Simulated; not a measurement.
# Mg2TlLi, r2SCAN: a self-consistent calculation at fixed positions

Program: an electronic-structure code (development build), plane waves with its own PAW datasets. The cell is strained, with displaced atoms. It was generated, and needn't be a real material.

## Input

Lengths are in Å, energies in eV and positions fractional. Keys for the starting density, mixing and convergence are left out.

```yaml
crystal:
  lattice:
    - [-0.013102, 3.410157, 3.399761]
    - [3.43298, 0.010168, 3.376491]
    - [3.464804, 3.418711, -0.021656]
  atoms:
    - { symbol: Mg, position: [0.261228, 0.245743, 0.262728] }
    - { symbol: Mg, position: [0.750169, 0.738097, 0.746823] }
    - { symbol: Tl, position: [0.013432, 0.9826, 0.006258] }
    - { symbol: Li, position: [0.514147, 0.497883, 0.507759] }
kpoints:
  mp_grid: { grid: [5, 5, 5], shift: [0.5, 0.5, 0.5] }
magnetization:
  spin_polarized: false
scf:
  occupations: { method: fermi_dirac }
  lower_state_search: "off"
hamiltonian:
  pseudopotentials: { kind: paw }
  xc: r2scan
basis:
  ecutwfc: 500
```

## Result

- Free energy: -15517.0937 eV per cell, -3879.2734 eV per atom (its zero depends on the PAW datasets)
- Energy extrapolated to zero smearing: -15517.0806 eV per cell
- Valence electrons: 36
- k-points at the start of the run: 63
- Spin: not polarised

Electrons near each atom are the smooth valence density's integral over a sphere (radii in Å: Mg 1.40, Tl 1.40, Li 1.40). The spheres may overlap, only waves up to 11 Å⁻¹ are summed, and the values aren't ionic charges.

| Atom | Electrons |
|---|---|
| Mg 1 | 8.89 |
| Mg 2 | 8.89 |
| Tl 3 | 11.48 |
| Li 4 | 2.61 |

Long-wave Fourier components of the smooth valence density, as its integral over the cell times exp(-iG·r), in electrons:

| h k l | d, Å | Re | Im |
|---|---|---|---|
| 0 0 1 | 3.974 | 6.03 | -0.22 |
| 1 0 0 | 3.961 | 6.23 | -0.54 |
| 1 1 1 | 3.941 | 8.50 | 0.12 |
| 0 1 0 | 3.925 | 6.33 | 0.92 |
| 0 1 1 | 3.455 | -5.00 | 0.17 |
| 1 0 1 | 3.409 | -5.05 | -0.27 |
| 1 1 0 | 3.399 | -5.05 | -0.18 |
| 1 0 -1 | 2.439 | 19.6 | -0.37 |
| 1 1 2 | 2.433 | 19.4 | -1.13 |
| 1 -1 0 | 2.420 | 19.4 | -2.26 |
| 2 1 1 | 2.408 | 19.2 | -1.49 |
| 1 2 1 | 2.407 | 19.3 | 0.76 |
| 0 1 -1 | 2.406 | 19.3 | 1.88 |
| 0 1 2 | 2.088 | 3.97 | 0.24 |

This state isn't known to be the ground state.
